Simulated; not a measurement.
# B3N6NaSr4, r2SCAN: a self-consistent calculation at fixed positions

Program: an electronic-structure code (development build), plane waves with its own PAW datasets. The cell is a slab in vacuum. It was generated, and needn't be a real material.

## Input

Lengths are in Å, energies in eV and positions fractional. Keys for the starting density, mixing and convergence are left out.

```yaml
crystal:
  lattice:
    - [6.266173, 0.0, 0.0]
    - [-2.184239, 6.060108, 0.0]
    - [0.0, 0.0, 20.56263368]
  atoms:
    - { symbol: B, position: [0.342783, 0.844547, 0.46088231] }
    - { symbol: B, position: [0.101199, 0.052182, 0.58617029] }
    - { symbol: B, position: [0.854615, 0.346761, 0.45406953] }
    - { symbol: "N", position: [0.235362, 0.918224, 0.41558803] }
    - { symbol: "N", position: [0.929297, 0.877779, 0.58301037] }
    - { symbol: "N", position: [0.416519, 0.705764, 0.50144022] }
    - { symbol: "N", position: [0.309547, 0.279884, 0.57826277] }
    - { symbol: "N", position: [0.926396, 0.2258, 0.41337117] }
    - { symbol: "N", position: [0.750882, 0.402748, 0.50016642] }
    - { symbol: Na, position: [0.589495, 0.543037, 0.58146341] }
    - { symbol: Sr, position: [0.364358, 0.347849, 0.45815284] }
    - { symbol: Sr, position: [0.627957, 0.084457, 0.58297175] }
    - { symbol: Sr, position: [0.131495, 0.589646, 0.58662883] }
    - { symbol: Sr, position: [0.852713, 0.835615, 0.45646123] }
kpoints:
  mp_grid: { grid: [3, 3, 1], shift: [0.0, 0.5, 0.0] }
magnetization:
  spin_polarized: false
scf:
  occupations: { method: fermi_dirac, width: 0.0173 }
  lower_state_search: "off"
hamiltonian:
  pseudopotentials: { kind: paw }
  xc: r2scan
efield:
  axis: 3
  dipole_correction: true
basis:
  ecutwfc: 500
```

## Result

- Free energy: -18495.9582 eV per cell, -1321.1399 eV per atom (its zero depends on the PAW datasets)
- Energy extrapolated to zero smearing: -18495.9529 eV per cell
- Valence electrons: 88
- k-points at the start of the run: 5
- Spin: not polarised

Electrons near each atom are the smooth valence density's integral over a sphere (radii in Å: B 1.15, N 1.02, Na 1.40, Sr 1.40). The spheres may overlap, only waves up to 11 Å⁻¹ are summed, and the values aren't ionic charges.

| Atom | Electrons |
|---|---|
| B 1 | 4.25 |
| B 2 | 3.98 |
| B 3 | 4.77 |
| N 4 | 5.01 |
| N 5 | 5.19 |
| N 6 | 5.09 |
| N 7 | 4.86 |
| N 8 | 5.00 |
| N 9 | 5.24 |
| Na 10 | 8.78 |
| Sr 11 | 8.15 |
| Sr 12 | 8.06 |
| Sr 13 | 8.13 |
| Sr 14 | 8.10 |

Long-wave Fourier components of the smooth valence density, as its integral over the cell times exp(-iG·r), in electrons:

| h k l | d, Å | Re | Im |
|---|---|---|---|
| 0 0 1 | 20.563 | -78.9 | 8.65 |
| 0 0 2 | 10.281 | 54.9 | -13.3 |
| 0 0 3 | 6.854 | -24.5 | 12.0 |
| 0 1 0 | 6.060 | -3.60 | -0.14 |
| 1 0 0 | 5.895 | -2.02 | 0.17 |
| 0 1 1 | 5.813 | 2.38 | -4.09 |
| 0 1 -1 | 5.813 | 5.52 | 3.75 |
| 1 0 1 | 5.667 | 1.37 | -4.14 |
| 1 0 -1 | 5.667 | 3.85 | 3.05 |
| 0 1 2 | 5.221 | -2.25 | 7.58 |
| 0 1 -2 | 5.221 | -7.33 | -5.73 |
| 1 -1 0 | 5.197 | 7.66 | -2.03 |
| 0 0 4 | 5.141 | -3.11 | -5.54 |
| 1 0 2 | 5.114 | -1.81 | 7.67 |

This state isn't known to be the ground state.
